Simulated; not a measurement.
# Gd2H4, r2SCAN: a self-consistent calculation at fixed positions

Program: an electronic-structure code (development build), plane waves with its own PAW datasets. The cell is a known structure type with other elements put in, then strained and with its atoms displaced. It was generated, and needn't be a real material.

## Input

Lengths are in Å, energies in eV and positions fractional. Keys for the starting density, mixing and convergence are left out.

```yaml
crystal:
  lattice:
    - [0.014999, 3.234474, 3.254288]
    - [3.255188, 0.009374, 3.259913]
    - [3.267121, 3.252031, -0.002559]
  atoms:
    - { symbol: Gd, position: [0.00888, 0.008891, 0.983456] }
    - { symbol: Gd, position: [0.2506, 0.272583, 0.233084] }
    - { symbol: H, position: [0.634485, 0.636879, 0.6107] }
    - { symbol: H, position: [0.109406, 0.631891, 0.636158] }
    - { symbol: H, position: [0.616141, 0.61793, 0.139047] }
    - { symbol: H, position: [0.611364, 0.156987, 0.635935] }
kpoints:
  mp_grid: { grid: [5, 5, 5], shift: [0.0, 0.0, 0.0] }
magnetization:
  spin_polarized: false
scf:
  occupations: { method: tetrahedron }
hamiltonian:
  pseudopotentials: { kind: paw }
  xc: r2scan
basis:
  ecutwfc: 500
```

## Result

- Free energy: -18739.0200 eV per cell, -3123.1700 eV per atom (its zero depends on the PAW datasets)
- Valence electrons: 40
- k-points at the start of the run: 63
- Spin: not polarised

Electrons near each atom are the smooth valence density's integral over a sphere (radii in Å: Gd 1.40, H 0.66). The spheres may overlap, only waves up to 11 Å⁻¹ are summed, and the values aren't ionic charges.

| Atom | Electrons |
|---|---|
| Gd 1 | 16.09 |
| Gd 2 | 16.08 |
| H 3 | 0.59 |
| H 4 | 0.59 |
| H 5 | 0.59 |
| H 6 | 0.59 |

Long-wave Fourier components of the smooth valence density, as the integral over the cell of the density times exp(-iG·r), in electrons:

| h k l | d, Å | Re | Im |
|---|---|---|---|
| 0 0 1 | 3.765 | 12.5 | -9.84 |
| 1 1 1 | 3.761 | 11.6 | 11.2 |
| 0 1 0 | 3.747 | 9.32 | -11.8 |
| 1 0 0 | 3.738 | 11.1 | -11.9 |
| 1 1 0 | 3.258 | 0.06 | 0.40 |
| 0 1 1 | 3.254 | 0.16 | 0.93 |
| 1 0 1 | 3.239 | 0.08 | -0.61 |
| 1 1 2 | 2.305 | 16.2 | 1.09 |
| 1 2 1 | 2.303 | 16.1 | -1.70 |
| 1 0 -1 | 2.301 | 16.0 | -2.33 |
| 0 1 -1 | 2.300 | 15.8 | -3.37 |
| 2 1 1 | 2.294 | 16.1 | -0.82 |
| 1 -1 0 | 2.286 | 16.0 | 0.89 |
| 1 2 2 | 1.966 | 6.44 | -6.90 |

This state isn't known to be the ground state. Spin polarisation was switched off, and a magnetic state may lie much lower.
